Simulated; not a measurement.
# La3Sn7Co2, PBE: a self-consistent calculation at fixed positions

Program: an electronic-structure code (development build), plane waves with its own PAW datasets. The cell is strained, with displaced atoms. It was generated, and needn't be a real material.

## Input

Lengths are in Å, energies in eV and positions fractional. Keys for the starting density, mixing and convergence are left out.

```yaml
crystal:
  lattice:
    - [4.688269, -0.045669, 0.042365]
    - [2.481441, -13.978668, -0.061765]
    - [-0.042457, -0.027649, -4.67342]
  atoms:
    - { symbol: La, position: [0.180496, 0.63528, 0.006561] }
    - { symbol: La, position: [0.810976, 0.365244, 0.998385] }
    - { symbol: Sn, position: [0.116031, 0.811824, 0.490199] }
    - { symbol: Sn, position: [0.943809, 0.17717, 0.522904] }
    - { symbol: La, position: [0.493666, 0.002486, 0.492208] }
    - { symbol: Sn, position: [0.972693, 0.997021, 0.965256] }
    - { symbol: Sn, position: [0.298765, 0.422767, 0.496946] }
    - { symbol: Sn, position: [0.708207, 0.568803, 0.489985] }
    - { symbol: Sn, position: [0.394546, 0.184492, 0.014595] }
    - { symbol: Sn, position: [0.570467, 0.808191, 0.003482] }
    - { symbol: Co, position: [0.380799, 0.255081, 0.468525] }
    - { symbol: Co, position: [0.607255, 0.750047, 0.495755] }
kpoints:
  mp_grid: { grid: [4, 2, 4], shift: [0.5, 0.5, 0.5] }
magnetization:
  spin_polarized: false
scf:
  occupations: { method: fermi_dirac }
  lower_state_search: "off"
hamiltonian:
  pseudopotentials: { kind: paw }
  xc: pbe
basis:
  ecutwfc: 420
```

## Result

- Free energy: -71177.8778 eV per cell, -5931.4898 eV per atom (its zero depends on the PAW datasets)
- Energy extrapolated to zero smearing: -71177.7579 eV per cell
- Valence electrons: 165
- k-points at the start of the run: 16
- Spin: not polarised

Electrons near each atom are the smooth valence density's integral over a sphere (radii in Å: La 1.40, Sn 1.40, Co 1.39). The spheres may overlap, only waves up to 11 Å⁻¹ are summed, and the values aren't ionic charges.

| Atom | Electrons |
|---|---|
| La 1 | 8.17 |
| La 2 | 8.16 |
| Sn 3 | 12.38 |
| Sn 4 | 12.33 |
| La 5 | 8.25 |
| Sn 6 | 12.22 |
| Sn 7 | 12.35 |
| Sn 8 | 12.30 |
| Sn 9 | 12.35 |
| Sn 10 | 12.37 |
| Co 11 | 16.94 |
| Co 12 | 16.98 |

Long-wave Fourier components of the smooth valence density, as its integral over the cell times exp(-iG·r), in electrons:

| h k l | d, Å | Re | Im |
|---|---|---|---|
| 0 1 0 | 13.953 | 6.78 | 0.10 |
| 0 2 0 | 6.976 | -32.0 | 0.07 |
| 0 0 1 | 4.673 | -33.8 | -2.79 |
| 0 3 0 | 4.651 | -14.1 | -3.69 |
| 1 1 0 | 4.637 | -13.1 | -3.44 |
| 1 0 0 | 4.607 | -19.5 | -4.47 |
| 0 1 1 | 4.447 | 13.0 | 3.33 |
| 0 1 -1 | 4.415 | 14.7 | -2.57 |
| 1 2 0 | 4.219 | 27.8 | 3.53 |
| 1 -1 0 | 4.153 | 26.4 | 2.07 |
| 0 2 1 | 3.904 | 18.0 | 4.12 |
| 0 2 -1 | 3.861 | 17.0 | -5.65 |
| 1 3 0 | 3.625 | 13.0 | 6.05 |
| 1 -2 0 | 3.555 | 16.6 | 9.52 |

This state isn't known to be the ground state.
